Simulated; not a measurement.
# Dy2O6Ir2, a composed functional: a self-consistent calculation at fixed positions

Program: an electronic-structure code (development build), plane waves with its own PAW datasets. The cell is a known structure type with other elements put in, at an estimated volume. It was generated, and needn't be a real material.

## Input

Lengths are in Å, energies in eV and positions fractional. Keys for the starting density, mixing and convergence are left out.

```yaml
crystal:
  lattice:
    - [5.252654, 0.0, 0.0]
    - [2.547335, 4.593633, 0.0]
    - [2.547335, 1.500196, 4.341759]
  atoms:
    - { symbol: Dy, position: [0.25, 0.25, 0.25] }
    - { symbol: Dy, position: [0.75, 0.75, 0.75] }
    - { symbol: O, position: [0.1978, 0.3021, 0.75] }
    - { symbol: O, position: [0.75, 0.1978, 0.3021] }
    - { symbol: O, position: [0.3021, 0.75, 0.1978] }
    - { symbol: O, position: [0.8022, 0.6979, 0.25] }
    - { symbol: O, position: [0.25, 0.8022, 0.6979] }
    - { symbol: O, position: [0.6979, 0.25, 0.8022] }
    - { symbol: Ir, position: [0.0, 0.0, 0.0] }
    - { symbol: Ir, position: [0.5, 0.5, 0.5] }
kpoints:
  mp_grid: { grid: [4, 4, 4], shift: [0.0, 0.0, 0.0] }
magnetization:
  spin_polarized: false
scf:
  occupations: { method: gaussian, width: 0.2538 }
  lower_state_search: "off"
hamiltonian:
  pseudopotentials: { kind: paw }
  xc:
    exchange: { pbe: { weight: 1.0, kappa: 0.663, mu: 0.2704 } }
    correlation: pbesol
basis:
  ecutwfc: 420
```

## Result

- Free energy: -48805.6240 eV per cell, -4880.5624 eV per atom (its zero depends on the PAW datasets)
- Energy extrapolated to zero smearing: -48804.8905 eV per cell
- Valence electrons: 110
- k-points at the start of the run: 14
- Spin: not polarised

Electrons near each atom are the smooth valence density's integral over a sphere (radii in Å: Dy 1.40, O 0.95, Ir 1.40). The spheres may overlap, only waves up to 11 Å⁻¹ are summed, and the values aren't ionic charges.

| Atom | Electrons |
|---|---|
| Dy 1 | 17.99 |
| Dy 2 | 17.99 |
| O 3 | 5.93 |
| O 4 | 5.93 |
| O 5 | 5.93 |
| O 6 | 5.93 |
| O 7 | 5.93 |
| O 8 | 5.93 |
| Ir 9 | 17.54 |
| Ir 10 | 17.54 |

Long-wave Fourier components of the smooth valence density, as its integral over the cell times exp(-iG·r), in electrons:

| h k l | d, Å | Re | Im |
|---|---|---|---|
| 1 1 0 | 3.741 | 3.29 | 0.00 |
| 0 1 1 | 3.741 | 3.29 | 0.00 |
| 1 0 1 | 3.741 | 3.29 | 0.00 |
| 0 1 -1 | 2.666 | 31.6 | 0.00 |
| 1 0 -1 | 2.666 | 31.6 | 0.00 |
| 1 -1 0 | 2.666 | 31.6 | 0.00 |
| 1 2 1 | 2.626 | 32.8 | 0.00 |
| 2 1 1 | 2.626 | 32.8 | 0.00 |
| 1 1 2 | 2.626 | 32.8 | 0.00 |
| 1 2 0 | 2.259 | 8.99 | 0.00 |
| 2 1 0 | 2.259 | -9.01 | 0.00 |
| 0 2 1 | 2.259 | -9.01 | 0.00 |
| 1 0 2 | 2.259 | -9.01 | 0.00 |
| 0 1 2 | 2.259 | 8.99 | 0.00 |

This state isn't known to be the ground state.
